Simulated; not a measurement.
# AgCF8Au2, r2SCAN: a self-consistent calculation at fixed positions

Program: an electronic-structure code (development build), plane waves with its own PAW datasets. The cell is a crystal's, with a point defect. It was generated, and needn't be a real material.

## Input

Lengths are in Å, energies in eV and positions fractional. Keys for the starting density, mixing and convergence are left out.

```yaml
crystal:
  lattice:
    - [0.000266, 5.556916, 0.006577]
    - [5.554941, 0.000266, 0.003332]
    - [2.774491, 2.772449, -5.200698]
  atoms:
    - { symbol: Ag, position: [0.231227, 0.276123, 0.492691] }
    - { symbol: C, position: [0.73237, 0.75925, 0.481652] }
    - { symbol: F, position: [0.547333, 0.027029, 0.237239] }
    - { symbol: F, position: [0.053041, 0.227025, 0.238709] }
    - { symbol: F, position: [0.200308, 0.737954, 0.221598] }
    - { symbol: F, position: [0.719089, 0.522393, 0.291365] }
    - { symbol: F, position: [0.922858, 0.757681, 0.797555] }
    - { symbol: F, position: [0.451068, 0.025436, 0.738781] }
    - { symbol: F, position: [0.285855, 0.446866, 0.736019] }
    - { symbol: F, position: [0.783561, 0.303721, 0.768039] }
    - { symbol: Au, position: [0.514939, 0.025367, 0.982725] }
    - { symbol: Au, position: [0.968536, 0.487895, 0.995594] }
kpoints:
  mp_grid: { grid: [4, 4, 4], shift: [0.5, 0.5, 0.0] }
magnetization:
  spin_polarized: true
scf:
  occupations: { method: fermi_dirac, width: 0.0727 }
hamiltonian:
  pseudopotentials: { kind: paw }
  xc: r2scan
total_charge: -1
basis:
  ecutwfc: 500
```

## Result

- Free energy: -40632.7757 eV per cell, -3386.0646 eV per atom (its zero depends on the PAW datasets)
- Energy extrapolated to zero smearing: -40632.7668 eV per cell
- Valence electrons: 118
- k-points at the start of the run: 32
- Spin: collinear
- Total spin moment of the cell: about 2.0 μB

Electrons near each atom are the smooth valence density's integral over a sphere (radii in Å: Ag 1.40, C 1.06, F 0.96, Au 1.40). The spheres may overlap, only waves up to 11 Å⁻¹ are summed, and the values aren't ionic charges. The spin moments are the program's own, from other spheres that don't overlap.

| Atom | Electrons | Spin moment, μB |
|---|---|---|
| Ag 1 | 17.88 | 0.00 |
| C 2 | 2.99 | 1.21 |
| F 3 | 6.89 | 0.01 |
| F 4 | 6.81 | 0.02 |
| F 5 | 6.77 | 0.02 |
| F 6 | 6.74 | 0.02 |
| F 7 | 7.11 | 0.01 |
| F 8 | 6.88 | 0.02 |
| F 9 | 6.75 | 0.03 |
| F 10 | 6.94 | 0.02 |
| Au 11 | 19.67 | 0.02 |
| Au 12 | 19.41 | 0.05 |

Long-wave Fourier components of the smooth valence density, as its integral over the cell times exp(-iG·r), in electrons:

| h k l | d, Å | Re | Im |
|---|---|---|---|
| 0 0 1 | 5.206 | 13.8 | 0.94 |
| 1 0 0 | 4.907 | 1.45 | -7.34 |
| 0 1 0 | 4.903 | -3.72 | -19.2 |
| 0 1 1 | 4.899 | 6.90 | 10.1 |
| 1 0 1 | 4.897 | -0.35 | 13.9 |
| 1 1 1 | 3.929 | -22.8 | -2.43 |
| 1 -1 0 | 3.928 | -23.0 | -2.53 |
| 1 1 0 | 3.140 | -42.7 | 0.71 |
| 1 -1 -1 | 3.137 | -42.5 | -5.73 |
| 1 -1 1 | 3.135 | -37.2 | -7.16 |
| 1 1 2 | 3.132 | -32.7 | -4.88 |
| 1 0 -1 | 2.947 | 2.62 | 15.6 |
| 0 1 -1 | 2.945 | 1.30 | 10.0 |
| 0 1 2 | 2.942 | -2.63 | -11.3 |

This state isn't known to be the ground state.
